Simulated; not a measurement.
# Pd8Mn8, a composed functional: a self-consistent calculation at fixed positions

Program: an electronic-structure code (development build), plane waves with its own PAW datasets. The cell is a slab in vacuum. It was generated, and needn't be a real material.

## Input

Lengths are in Å, energies in eV and positions fractional. Keys for the starting density, mixing and convergence are left out.

```yaml
crystal:
  lattice:
    - [3.185221, 0.0, 0.0]
    - [0.020196, 3.15333, 0.0]
    - [0.0, 0.0, 40.89455884]
  atoms:
    - { symbol: Pd, position: [0.423135, 0.471241, 0.24918599] }
    - { symbol: Pd, position: [0.380593, 0.512722, 0.32804466] }
    - { symbol: Pd, position: [0.3165, 0.469835, 0.39819926] }
    - { symbol: Pd, position: [0.282163, 0.481062, 0.47919257] }
    - { symbol: Pd, position: [0.287751, 0.497787, 0.55652802] }
    - { symbol: Pd, position: [0.152935, 0.49846, 0.63544957] }
    - { symbol: Pd, position: [0.164759, 0.510344, 0.71083736] }
    - { symbol: Pd, position: [0.110239, 0.575831, 0.79214839] }
    - { symbol: Mn, position: [0.94934, 0.037, 0.20785161] }
    - { symbol: Mn, position: [0.895853, 0.051734, 0.28179232] }
    - { symbol: Mn, position: [0.801965, 0.951285, 0.36512547] }
    - { symbol: Mn, position: [0.829055, 0.039132, 0.44031551] }
    - { symbol: Mn, position: [0.712286, 0.978493, 0.51983691] }
    - { symbol: Mn, position: [0.686308, 0.903284, 0.59919614] }
    - { symbol: Mn, position: [0.753972, 0.99587, 0.67879283] }
    - { symbol: Mn, position: [0.649033, 0.029266, 0.7497773] }
kpoints:
  mp_grid: { grid: [6, 6, 1], shift: [0.0, 0.5, 0.0] }
magnetization:
  spin_polarized: false
scf:
  occupations: { method: fermi_dirac }
  lower_state_search: "off"
hamiltonian:
  pseudopotentials: { kind: paw }
  xc: { exchange: { rpw86: 0.89, pbe: 0.11 }, correlation: pbesol }
efield:
  axis: 3
  dipole_correction: true
basis:
  ecutwfc: 420
```

## Result

- Free energy: -87556.8877 eV per cell, -5472.3055 eV per atom (its zero depends on the PAW datasets)
- Energy extrapolated to zero smearing: -87556.0588 eV per cell
- Valence electrons: 264
- k-points at the start of the run: 18
- Spin: not polarised

Electrons near each atom are the smooth valence density's integral over a sphere (radii in Å: Pd 1.40, Mn 1.40). The spheres may overlap, only waves up to 11 Å⁻¹ are summed, and the values aren't ionic charges.

| Atom | Electrons |
|---|---|
| Pd 1 | 17.32 |
| Pd 2 | 17.22 |
| Pd 3 | 17.32 |
| Pd 4 | 17.22 |
| Pd 5 | 17.26 |
| Pd 6 | 17.26 |
| Pd 7 | 17.38 |
| Pd 8 | 16.99 |
| Mn 9 | 13.97 |
| Mn 10 | 14.30 |
| Mn 11 | 14.42 |
| Mn 12 | 14.19 |
| Mn 13 | 14.26 |
| Mn 14 | 14.29 |
| Mn 15 | 14.40 |
| Mn 16 | 14.15 |

Long-wave Fourier components of the smooth valence density, as its integral over the cell times exp(-iG·r), in electrons:

| h k l | d, Å | Re | Im |
|---|---|---|---|
| 0 0 1 | 40.895 | -125 | 0.88 |
| 0 0 2 | 20.447 | -47.8 | 1.37 |
| 0 0 3 | 13.632 | 21.0 | -1.82 |
| 0 0 4 | 10.224 | 31.8 | 0.89 |
| 0 0 5 | 8.179 | 8.43 | -0.06 |
| 0 0 6 | 6.816 | -16.1 | -5.74 |
| 0 0 7 | 5.842 | -17.5 | 9.19 |
| 0 0 8 | 5.112 | 6.17 | 1.81 |
| 0 0 9 | 4.544 | 6.76 | -11.8 |
| 0 0 10 | 4.090 | 8.13 | 1.81 |
| 0 0 11 | 3.718 | 4.28 | 10.2 |
| 0 0 12 | 3.408 | -20.2 | -2.18 |
| 1 0 0 | 3.185 | 7.05 | -7.75 |
| 1 0 1 | 3.175 | 12.6 | 13.5 |

This state isn't known to be the ground state.
